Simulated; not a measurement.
# RbZn4Mo3, PBEsol: a self-consistent calculation at fixed positions

Program: an electronic-structure code (development build), plane waves with its own PAW datasets. The cell is a known structure type with other elements put in, at an estimated volume. It was generated, and needn't be a real material.

## Input

Lengths are in Å, energies in eV and positions fractional. Keys for the starting density, mixing and convergence are left out.

```yaml
crystal:
  lattice:
    - [4.08830078, 0.0, 0.0]
    - [0.0, 4.08830078, 0.0]
    - [0.0, 0.0, 10.14871502]
  atoms:
    - { symbol: Rb, position: [0.0, 0.0, 0.5] }
    - { symbol: Zn, position: [0.0, 0.5, 0.15912] }
    - { symbol: Zn, position: [0.5, 0.0, 0.15912] }
    - { symbol: Zn, position: [0.0, 0.5, 0.84088] }
    - { symbol: Zn, position: [0.5, 0.0, 0.84088] }
    - { symbol: Mo, position: [0.5, 0.5, 0.29233], spin: 2, spin_axis: [0.0, 0.0, 1.0] }
    - { symbol: Mo, position: [0.5, 0.5, 0.70767], spin: -2, spin_axis: [0.0, 0.0, 1.0] }
    - { symbol: Mo, position: [0.0, 0.0, 0.0], spin: 2, spin_axis: [0.0, 0.0, 1.0] }
kpoints:
  mp_grid: { grid: [5, 5, 2], shift: [0.5, 0.5, 0.0] }
magnetization:
  noncollinear: true
  spin_orbit: false
scf:
  occupations: { method: fermi_dirac }
hamiltonian:
  pseudopotentials: { kind: paw }
  xc: pbesol
basis:
  ecutwfc: 420
```

## Result

- Free energy: -31021.7989 eV per cell, -3877.7249 eV per atom (its zero depends on the PAW datasets)
- Energy extrapolated to zero smearing: -31021.6482 eV per cell
- Valence electrons: 99
- k-points at the start of the run: 12
- Spin: spinor wavefunctions
- Total spin moment of the cell: about (0.0, 0.0, 5.6) μB

Electrons near each atom are the smooth valence density's integral over a sphere (radii in Å: Rb 1.40, Zn 1.40, Mo 1.40). The spheres may overlap, only waves up to 11 Å⁻¹ are summed, and the values aren't ionic charges. The spin moments are the program's own, under a smooth weight round each atom that overlaps its neighbours', so an atom can show some of a neighbour's spin and they needn't add up to the total.

| Atom | Electrons | Spin moment (x, y, z), μB |
|---|---|---|
| Rb 1 | 7.47 | 0.00, 0.00, 0.05 |
| Zn 2 | 11.60 | 0.00, 0.00, 0.08 |
| Zn 3 | 11.60 | 0.00, 0.00, 0.08 |
| Zn 4 | 11.60 | 0.00, 0.00, 0.08 |
| Zn 5 | 11.60 | 0.00, 0.00, 0.08 |
| Mo 6 | 12.58 | 0.00, 0.00, 1.30 |
| Mo 7 | 12.58 | 0.00, 0.00, 1.30 |
| Mo 8 | 12.62 | 0.00, 0.00, 1.02 |

Long-wave Fourier components of the smooth valence density, as its integral over the cell times exp(-iG·r), in electrons:

| h k l | d, Å | Re | Im |
|---|---|---|---|
| 0 0 1 | 10.149 | 23.0 | 0.00 |
| 0 0 2 | 5.074 | -18.9 | 0.00 |
| 0 1 0 | 4.088 | -4.27 | 0.00 |
| 1 0 0 | 4.088 | -4.27 | 0.00 |
| 0 1 1 | 3.792 | 8.93 | 0.00 |
| 0 1 -1 | 3.792 | 8.93 | 0.00 |
| 1 0 1 | 3.792 | 8.93 | 0.00 |
| 1 0 -1 | 3.792 | 8.93 | 0.00 |
| 0 0 3 | 3.383 | -19.3 | 0.00 |
| 0 1 2 | 3.184 | 26.7 | 0.00 |
| 0 1 -2 | 3.184 | 26.7 | 0.00 |
| 1 0 2 | 3.184 | 26.7 | 0.00 |
| 1 0 -2 | 3.184 | 26.7 | 0.00 |
| 1 1 0 | 2.891 | -6.79 | 0.00 |

A later search on this cell and these settings reached a state 6.9 meV per atom lower, so the state above isn't the ground state.
